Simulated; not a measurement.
# Fe2Al4O8, r2SCAN: a self-consistent calculation at fixed positions

Program: an electronic-structure code (development build), plane waves with its own PAW datasets. The cell is a known structure type with other elements put in, at an estimated volume. It was generated, and needn't be a real material.

## Input

Lengths are in Å, energies in eV and positions fractional. Keys for the starting density, mixing and convergence are left out.

```yaml
crystal:
  lattice:
    - [0.0, 4.03270054, 4.03270054]
    - [4.03270054, 0.0, 4.03270054]
    - [4.03270054, 4.03270054, 0.0]
  atoms:
    - { symbol: Fe, position: [0.125, 0.125, 0.125] }
    - { symbol: Fe, position: [0.875, 0.875, 0.875] }
    - { symbol: Al, position: [0.5, 0.5, 0.5] }
    - { symbol: Al, position: [0.0, 0.5, 0.5] }
    - { symbol: Al, position: [0.5, 0.5, 0.0] }
    - { symbol: Al, position: [0.5, 0.0, 0.5] }
    - { symbol: O, position: [0.2645, 0.2645, 0.2645] }
    - { symbol: O, position: [0.2935, 0.7355, 0.7355] }
    - { symbol: O, position: [0.2645, 0.2645, 0.7065] }
    - { symbol: O, position: [0.7355, 0.2935, 0.7355] }
    - { symbol: O, position: [0.7065, 0.2645, 0.2645] }
    - { symbol: O, position: [0.7355, 0.7355, 0.7355] }
    - { symbol: O, position: [0.2645, 0.7065, 0.2645] }
    - { symbol: O, position: [0.7355, 0.7355, 0.2935] }
kpoints:
  mp_grid: { grid: [4, 4, 4], shift: [0.0, 0.0, 0.0] }
magnetization:
  spin_polarized: false
scf:
  occupations: { method: fermi_dirac }
  lower_state_search: "off"
hamiltonian:
  pseudopotentials: { kind: paw }
  xc: r2scan
basis:
  ecutwfc: 500
```

## Result

- Free energy: -15693.7060 eV per cell, -1120.9790 eV per atom (its zero depends on the PAW datasets)
- Energy extrapolated to zero smearing: -15693.4999 eV per cell
- Valence electrons: 92
- k-points at the start of the run: 8
- Spin: not polarised

Electrons near each atom are the smooth valence density's integral over a sphere (radii in Å: Fe 1.40, Al 1.40, O 0.95). The spheres may overlap, only waves up to 11 Å⁻¹ are summed, and the values aren't ionic charges.

| Atom | Electrons |
|---|---|
| Fe 1 | 16.00 |
| Fe 2 | 16.00 |
| Al 3 | 3.90 |
| Al 4 | 3.90 |
| Al 5 | 3.90 |
| Al 6 | 3.90 |
| O 7 | 5.90 |
| O 8 | 5.90 |
| O 9 | 5.90 |
| O 10 | 5.90 |
| O 11 | 5.90 |
| O 12 | 5.90 |
| O 13 | 5.90 |
| O 14 | 5.90 |

Long-wave Fourier components of the smooth valence density, as its integral over the cell times exp(-iG·r), in electrons:

| h k l | d, Å | Re | Im |
|---|---|---|---|
| 0 0 1 | 4.657 | 10.5 | 0.00 |
| 0 1 0 | 4.657 | 10.5 | 0.00 |
| 1 0 0 | 4.657 | 10.5 | 0.00 |
| 1 1 1 | 4.657 | -10.5 | 0.00 |
| 0 1 -1 | 2.852 | 23.3 | 0.00 |
| 1 0 -1 | 2.852 | 23.3 | 0.00 |
| 1 1 2 | 2.852 | -23.3 | 0.00 |
| 1 2 1 | 2.852 | -23.3 | 0.00 |
| 1 -1 0 | 2.852 | 23.3 | 0.00 |
| 2 1 1 | 2.852 | -23.3 | 0.00 |
| 0 1 2 | 2.432 | -12.9 | 0.00 |
| 0 2 1 | 2.432 | -12.9 | 0.00 |
| 1 0 2 | 2.432 | -12.9 | 0.00 |
| 1 1 -1 | 2.432 | 12.9 | 0.00 |

This state isn't known to be the ground state.
